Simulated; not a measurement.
# Li3LaBi2, PBE: a self-consistent calculation at fixed positions

Program: an electronic-structure code (development build), plane waves with its own PAW datasets. The cell is strained, with displaced atoms. It was generated, and needn't be a real material.

## Input

Lengths are in Å, energies in eV and positions fractional. Keys for the starting density, mixing and convergence are left out.

```yaml
crystal:
  lattice:
    - [4.513799, -0.024815, -0.025804]
    - [-2.278389, 3.944158, 0.006472]
    - [-0.041405, -0.011914, 7.700288]
  atoms:
    - { symbol: Li, position: [0.343569, 0.683573, 0.658063], spin: 0.1667 }
    - { symbol: Li, position: [0.67885, 0.313823, 0.374208], spin: 0.1667 }
    - { symbol: Li, position: [0.019815, 0.066236, 0.487249], spin: 0.1667 }
    - { symbol: La, position: [0.031424, 0.006166, 0.994277], spin: 0.1667 }
    - { symbol: Bi, position: [0.348923, 0.696848, 0.249911], spin: 0.1667 }
    - { symbol: Bi, position: [0.670504, 0.341039, 0.743927], spin: 0.1667 }
kpoints:
  mp_grid: { grid: [5, 5, 3], shift: [0.5, 0.0, 0.0] }
magnetization:
  spin_polarized: true
scf:
  occupations: { method: fermi_dirac, width: 0.0567 }
hamiltonian:
  pseudopotentials: { kind: paw }
  xc: pbe
basis:
  ecutwfc: 420
total_charge: 1.0
```

## Result

- Free energy: -31669.7858 eV per cell, -5278.2976 eV per atom (its zero depends on the PAW datasets)
- Energy extrapolated to zero smearing: -31669.7705 eV per cell
- Valence electrons: 49
- k-points at the start of the run: 38
- Spin: collinear, with every site's spin moment under 0.01 μB

Electrons near each atom are the smooth valence density's integral over a sphere (radii in Å: Li 1.40, La 1.40, Bi 1.40). The spheres may overlap, only waves up to 11 Å⁻¹ are summed, and the values aren't ionic charges.

| Atom | Electrons |
|---|---|
| Li 1 | 2.78 |
| Li 2 | 2.78 |
| Li 3 | 2.51 |
| La 4 | 8.13 |
| Bi 5 | 12.93 |
| Bi 6 | 12.98 |

Long-wave Fourier components of the smooth valence density, as its integral over the cell times exp(-iG·r), in electrons:

| h k l | d, Å | Re | Im |
|---|---|---|---|
| 0 0 1 | 7.700 | 2.59 | 0.45 |
| 1 -1 0 | 3.933 | -5.55 | -0.73 |
| 0 1 0 | 3.932 | -2.79 | -0.06 |
| 1 0 0 | 3.896 | -5.08 | -0.58 |
| 0 0 2 | 3.850 | -13.1 | 0.15 |
| 1 -1 -1 | 3.514 | -8.47 | -1.91 |
| 0 1 -1 | 3.506 | -9.15 | 3.29 |
| 0 1 1 | 3.497 | 17.9 | -0.86 |
| 1 0 -1 | 3.492 | 17.1 | -2.05 |
| 1 -1 1 | 3.491 | 17.9 | 0.05 |
| 1 0 1 | 3.461 | -8.47 | -0.76 |
| 1 -1 -2 | 2.762 | 10.7 | -0.70 |
| 0 1 -2 | 2.755 | 8.63 | -2.97 |
| 1 0 -2 | 2.754 | 15.4 | -1.64 |

This state isn't known to be the ground state.
